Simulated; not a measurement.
# NaO3Fe2, PBE: a self-consistent calculation at fixed positions

Program: an electronic-structure code (development build), plane waves with its own PAW datasets. The cell is strained, with displaced atoms. It was generated, and needn't be a real material.

## Input

Lengths are in Å, energies in eV and positions fractional. Keys for the starting density, mixing and convergence are left out.

```yaml
crystal:
  lattice:
    - [3.024043, -0.01571, 0.018557]
    - [-1.525626, 2.685293, 0.015949]
    - [0.047371, 0.07436, 7.740704]
  atoms:
    - { symbol: Na, position: [0.976905, 0.970445, 0.498878] }
    - { symbol: O, position: [0.262166, 0.552558, 0.640772] }
    - { symbol: O, position: [0.71535, 0.370667, 0.344624] }
    - { symbol: O, position: [0.980012, 0.978264, 0.014603] }
    - { symbol: Fe, position: [0.302702, 0.63072, 0.177783] }
    - { symbol: Fe, position: [0.649902, 0.382005, 0.834588] }
kpoints:
  mp_grid: { grid: [7, 7, 3], shift: [0.5, 0.0, 0.5] }
magnetization:
  spin_polarized: false
scf:
  occupations: { method: fermi_dirac }
  lower_state_search: "off"
hamiltonian:
  pseudopotentials: { kind: paw }
  xc: pbe
basis:
  ecutwfc: 420
```

## Result

- Free energy: -12144.6526 eV per cell, -2024.1088 eV per atom (its zero depends on the PAW datasets)
- Energy extrapolated to zero smearing: -12144.4557 eV per cell
- Valence electrons: 59
- k-points at the start of the run: 74
- Spin: not polarised

Electrons near each atom are the smooth valence density's integral over a sphere (radii in Å: Na 1.40, O 0.95, Fe 1.40). The spheres may overlap, only waves up to 11 Å⁻¹ are summed, and the values aren't ionic charges.

| Atom | Electrons |
|---|---|
| Na 1 | 9.29 |
| O 2 | 5.53 |
| O 3 | 5.57 |
| O 4 | 5.57 |
| Fe 5 | 15.52 |
| Fe 6 | 15.27 |

Long-wave Fourier components of the smooth valence density, as its integral over the cell times exp(-iG·r), in electrons:

| h k l | d, Å | Re | Im |
|---|---|---|---|
| 0 0 1 | 7.739 | 4.49 | -1.44 |
| 0 0 2 | 3.870 | -4.71 | -0.01 |
| 0 1 0 | 2.677 | -11.4 | 0.72 |
| 1 -1 0 | 2.645 | 0.94 | -0.89 |
| 1 0 0 | 2.621 | -0.52 | -0.11 |
| 0 0 3 | 2.580 | -15.6 | 2.23 |
| 0 1 1 | 2.545 | 4.10 | -1.28 |
| 0 1 -1 | 2.515 | -14.6 | 1.22 |
| 1 -1 1 | 2.504 | 7.98 | 2.41 |
| 1 -1 -1 | 2.502 | -14.3 | -5.55 |
| 1 0 1 | 2.498 | -15.6 | -2.26 |
| 1 0 -1 | 2.468 | 3.35 | 1.94 |
| 0 1 2 | 2.221 | 31.8 | 0.52 |
| 1 0 2 | 2.191 | -5.94 | -0.93 |

This state isn't known to be the ground state.
